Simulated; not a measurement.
# GaLiGeH, r2SCAN: a self-consistent calculation at fixed positions

Program: an electronic-structure code (development build), plane waves with its own PAW datasets. The cell is a slab in vacuum. It was generated, and needn't be a real material.

## Input

Lengths are in Å, energies in eV and positions fractional. Keys for the starting density, mixing and convergence are left out.

```yaml
crystal:
  lattice:
    - [4.623929, 0.0, 0.0]
    - [0.084503, -3.699645, 0.0]
    - [0.0, 0.0, 10.464259]
  atoms:
    - { symbol: Ga, position: [0.566704, 0.780416, 0.048811] }
    - { symbol: Li, position: [0.032691, 0.255039, 0.160605] }
    - { symbol: Ge, position: [0.442383, 0.725903, 0.2598] }
    - { symbol: H, position: [0.879654, 0.774689, 0.0643] }
kpoints:
  mp_grid: { grid: [4, 5, 1], shift: [0.0, 0.5, 0.0] }
magnetization:
  spin_polarized: false
scf:
  occupations: { method: fermi_dirac, width: 0.0283 }
  lower_state_search: "off"
hamiltonian:
  pseudopotentials: { kind: paw }
  xc: r2scan
basis:
  ecutwfc: 500
```

## Result

- Free energy: -8311.4182 eV per cell, -2077.8545 eV per atom (its zero depends on the PAW datasets)
- Energy extrapolated to zero smearing: -8311.4138 eV per cell
- Valence electrons: 31
- k-points at the start of the run: 11
- Spin: not polarised

Electrons near each atom are the smooth valence density's integral over a sphere (radii in Å: Ga 1.40, Li 1.40, Ge 1.40, H 0.66). The spheres may overlap, only waves up to 11 Å⁻¹ are summed, and the values aren't ionic charges.

| Atom | Electrons |
|---|---|
| Ga 1 | 12.21 |
| Li 2 | 2.39 |
| Ge 3 | 12.68 |
| H 4 | 0.73 |

Long-wave Fourier components of the smooth valence density, as the integral over the cell of the density times exp(-iG·r), in electrons:

| h k l | d, Å | Re | Im |
|---|---|---|---|
| 0 0 1 | 10.464 | 13.4 | -20.0 |
| 0 0 2 | 5.232 | -3.23 | -7.78 |
| 1 0 0 | 4.623 | -18.0 | 0.32 |
| 1 0 1 | 4.229 | -9.80 | 16.2 |
| 1 0 -1 | 4.229 | -4.04 | -6.84 |
| 0 1 0 | 3.700 | 0.36 | 19.4 |
| 0 0 3 | 3.488 | 6.04 | 1.48 |
| 0 1 1 | 3.488 | 13.9 | 9.32 |
| 0 1 -1 | 3.488 | -9.94 | 7.24 |
| 1 0 2 | 3.464 | 4.87 | 9.37 |
| 1 0 -2 | 3.464 | -0.89 | 5.35 |
| 0 1 2 | 3.021 | 5.93 | -2.09 |
| 0 1 -2 | 3.021 | 0.07 | 0.32 |
| 1 1 0 | 2.921 | -1.28 | -16.6 |

This state isn't known to be the ground state.
